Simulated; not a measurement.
# V2O6Sr2, r2SCAN: a self-consistent calculation at fixed positions

Program: an electronic-structure code (development build), plane waves with its own PAW datasets. The cell is a known structure type with other elements put in, at an estimated volume. It was generated, and needn't be a real material.

## Input

Lengths are in Å, energies in eV and positions fractional. Keys for the starting density, mixing and convergence are left out.

```yaml
crystal:
  lattice:
    - [3.91266988, 0.0, 0.0]
    - [0.0, 3.91266988, 0.0]
    - [0.0, 0.0, 7.82533975]
  atoms:
    - { symbol: V, position: [0.0, 0.0, 0.0], spin: 1.0 }
    - { symbol: V, position: [0.0, 0.0, 0.5], spin: 1.0 }
    - { symbol: O, position: [0.5, 0.0, 0.0] }
    - { symbol: O, position: [0.5, 0.0, 0.5] }
    - { symbol: O, position: [0.0, 0.5, 0.0] }
    - { symbol: O, position: [0.0, 0.5, 0.5] }
    - { symbol: O, position: [0.0, 0.0, 0.25] }
    - { symbol: O, position: [0.0, 0.0, 0.75] }
    - { symbol: Sr, position: [0.5, 0.5, 0.25] }
    - { symbol: Sr, position: [0.5, 0.5, 0.75] }
kpoints:
  mp_grid: { grid: [5, 5, 3], shift: [0.5, 0.5, 0.5] }
magnetization:
  spin_polarized: true
scf:
  occupations: { method: fermi_dirac }
  lower_state_search: "off"
hamiltonian:
  pseudopotentials: { kind: paw }
  xc: r2scan
basis:
  ecutwfc: 500
```

## Result

- Free energy: -16370.4739 eV per cell, -1637.0474 eV per atom (its zero depends on the PAW datasets)
- Energy extrapolated to zero smearing: -16370.4082 eV per cell
- Valence electrons: 82
- k-points at the start of the run: 12
- Spin: collinear
- Total spin moment of the cell: about 2.0 μB

Electrons near each atom are the smooth valence density's integral over a sphere (radii in Å: V 1.40, O 0.95, Sr 1.40). The spheres may overlap, only waves up to 11 Å⁻¹ are summed, and the values aren't ionic charges. The spin moments are the program's own, from other spheres that don't overlap.

| Atom | Electrons | Spin moment, μB |
|---|---|---|
| V 1 | 13.11 | 0.85 |
| V 2 | 13.11 | 0.85 |
| O 3 | 5.74 | -0.03 |
| O 4 | 5.74 | -0.03 |
| O 5 | 5.74 | -0.03 |
| O 6 | 5.74 | -0.03 |
| O 7 | 5.74 | -0.03 |
| O 8 | 5.74 | -0.03 |
| Sr 9 | 8.03 | 0.00 |
| Sr 10 | 8.03 | 0.00 |

Long-wave Fourier components of the smooth valence density, as its integral over the cell times exp(-iG·r), in electrons:

| h k l | d, Å | Re | Im |
|---|---|---|---|
| 0 1 0 | 3.913 | 17.3 | 0.00 |
| 1 0 0 | 3.913 | 17.3 | 0.00 |
| 0 0 2 | 3.913 | 17.3 | 0.00 |
| 1 1 0 | 2.767 | 15.1 | 0.00 |
| 1 -1 0 | 2.767 | 15.1 | 0.00 |
| 0 1 2 | 2.767 | 15.1 | 0.00 |
| 0 1 -2 | 2.767 | 15.1 | 0.00 |
| 1 0 2 | 2.767 | 15.1 | 0.00 |
| 1 0 -2 | 2.767 | 15.1 | 0.00 |
| 1 1 2 | 2.259 | -14.5 | 0.00 |
| 1 1 -2 | 2.259 | -14.5 | 0.00 |
| 1 -1 2 | 2.259 | -14.5 | 0.00 |
| 1 -1 -2 | 2.259 | -14.5 | 0.00 |
| 0 2 0 | 1.956 | 33.0 | 0.00 |

This state isn't known to be the ground state.
